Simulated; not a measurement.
# CrS, LC-ωPBE: a self-consistent calculation at fixed positions

Program: an electronic-structure code (development build), plane waves with its own PAW datasets. The cell is a known structure type with other elements put in, at an estimated volume. It was generated, and needn't be a real material.

## Input

Lengths are in Å, energies in eV and positions fractional. Keys for the starting density, mixing and convergence are left out.

```yaml
crystal:
  lattice:
    - [0.0, 2.511305, 2.511305]
    - [2.511305, 0.0, 2.511305]
    - [2.511305, 2.511305, 0.0]
  atoms:
    - { symbol: Cr, position: [0.0, 0.0, 0.0], spin: 3.0 }
    - { symbol: S, position: [0.25, 0.25, 0.25] }
kpoints:
  mp_grid: { grid: [6, 6, 6], shift: [0, 0, 0] }
magnetization:
  spin_polarized: true
scf:
  occupations: { method: fermi_dirac }
hamiltonian:
  pseudopotentials: { kind: paw }
  xc: lc_wpbe
basis:
  ecutwfc: 420
```

## Result

- Free energy: -4281.0033 eV per cell, -2140.5016 eV per atom (its zero depends on the PAW datasets)
- Energy extrapolated to zero smearing: -4281.0010 eV per cell
- Valence electrons: 20
- k-points at the start of the run: 16
- Spin: collinear
- Total spin moment of the cell: about 4.0 μB

Electrons near each atom are the smooth valence density's integral over a sphere (radii in Å: Cr 1.40, S 1.32). The spheres may overlap, only waves up to 11 Å⁻¹ are summed, and the values aren't ionic charges. The spin moments are the program's own, from other spheres that don't overlap.

| Atom | Electrons | Spin moment, μB |
|---|---|---|
| Cr 1 | 13.98 | 3.18 |
| S 2 | 5.96 | -0.10 |

Long-wave Fourier components of the smooth valence density, as the integral over the cell of the density times exp(-iG·r), in electrons:

| h k l | d, Å | Re | Im |
|---|---|---|---|
| 0 0 1 | 2.900 | 9.19 | -2.54 |
| 0 1 0 | 2.900 | 9.19 | -2.54 |
| 1 0 0 | 2.900 | 9.19 | -2.54 |
| 1 1 1 | 2.900 | 9.19 | 2.54 |
| 0 1 1 | 2.511 | 6.45 | 0.00 |
| 1 0 1 | 2.511 | 6.45 | 0.00 |
| 1 1 0 | 2.511 | 6.45 | 0.00 |
| 1 1 2 | 1.776 | 6.21 | 0.00 |
| 1 2 1 | 1.776 | 6.21 | 0.00 |
| 1 -1 0 | 1.776 | 6.21 | 0.00 |
| 2 1 1 | 1.776 | 6.21 | 0.00 |
| 0 1 -1 | 1.776 | 6.21 | 0.00 |
| 1 0 -1 | 1.776 | 6.21 | 0.00 |
| 0 1 2 | 1.514 | 4.57 | -0.05 |

A later search on this cell and these settings reached a state 18 meV per atom lower, so the state above isn't the ground state. A hybrid can settle in a wrong state on a partly filled d or f shell, so these values are doubtful.
